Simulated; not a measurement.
# Cu2Se4, ωPBEh: a self-consistent calculation at fixed positions

Program: an electronic-structure code (development build), plane waves with its own PAW datasets. The cell matches entry 1537329 of the Crystallography Open Database, at 1.027 times its volume per atom.

## Input

Lengths are in Å, energies in eV and positions fractional. Keys for the starting density, mixing and convergence are left out.

```yaml
crystal:
  lattice:
    - [5.148056, 0.0, 0.0]
    - [0.0, 6.347554, 0.0]
    - [0.0, 0.0, 3.845658]
  atoms:
    - { symbol: Cu, position: [0.0, 0.0, 0.0], spin: 1.0 }
    - { symbol: Cu, position: [0.5, 0.5, 0.5], spin: 1.0 }
    - { symbol: Se, position: [0.176, 0.387, 0.0] }
    - { symbol: Se, position: [0.824, 0.613, 0.0] }
    - { symbol: Se, position: [0.676, 0.113, 0.5] }
    - { symbol: Se, position: [0.324, 0.887, 0.5] }
kpoints:
  mp_grid: { grid: [2, 2, 3], shift: [0, 0, 0] }
magnetization:
  spin_polarized: true
scf:
  occupations: { method: gaussian, width: 0.1383 }
hamiltonian:
  pseudopotentials: { kind: paw }
  xc: wpbeh
basis:
  ecutwfc: 420
```

## Result

The hybrid ran on the mesh above. Its free energy and density were then corrected to a 4×3×5 mesh, by adding the change that a PBE run showed between the two meshes.

- Free energy: -35130.2320 eV per cell, -5855.0387 eV per atom (its zero depends on the PAW datasets)
- Valence electrons: 102
- k-points at the start of the run: 8
- Spin: collinear
- Total spin moment of the cell: about 0.5 μB

Electrons near each atom are the smooth valence density's integral over a sphere (radii in Å: Cu 1.40, Se 1.40). The spheres may overlap, only waves up to 11 Å⁻¹ are summed, and the values aren't ionic charges. The spin moments are the program's own, from other spheres that don't overlap.

| Atom | Electrons | Spin moment, μB |
|---|---|---|
| Cu 1 | 18.36 | 0.07 |
| Cu 2 | 18.36 | 0.07 |
| Se 3 | 15.00 | 0.05 |
| Se 4 | 15.00 | 0.05 |
| Se 5 | 15.00 | 0.05 |
| Se 6 | 15.00 | 0.05 |

Long-wave Fourier components of the smooth valence density, as its integral over the cell times exp(-iG·r), in electrons:

| h k l | d, Å | Re | Im |
|---|---|---|---|
| 1 1 0 | 3.998 | 15.3 | 0.00 |
| 1 -1 0 | 3.998 | 15.3 | 0.00 |
| 0 1 1 | 3.289 | -4.30 | 0.00 |
| 0 1 -1 | 3.289 | -4.30 | 0.00 |
| 0 2 0 | 3.174 | 36.7 | 0.00 |
| 1 0 1 | 3.081 | 49.2 | 0.00 |
| 1 0 -1 | 3.081 | 49.2 | 0.00 |
| 1 1 1 | 2.772 | -23.8 | 0.00 |
| 1 1 -1 | 2.772 | -23.8 | 0.00 |
| 1 -1 1 | 2.772 | 23.8 | 0.00 |
| 1 -1 -1 | 2.772 | 23.8 | 0.00 |
| 1 2 0 | 2.702 | 35.7 | 0.00 |
| 1 -2 0 | 2.702 | -35.7 | 0.00 |
| 2 0 0 | 2.574 | 3.60 | 0.00 |

This state isn't known to be the ground state.
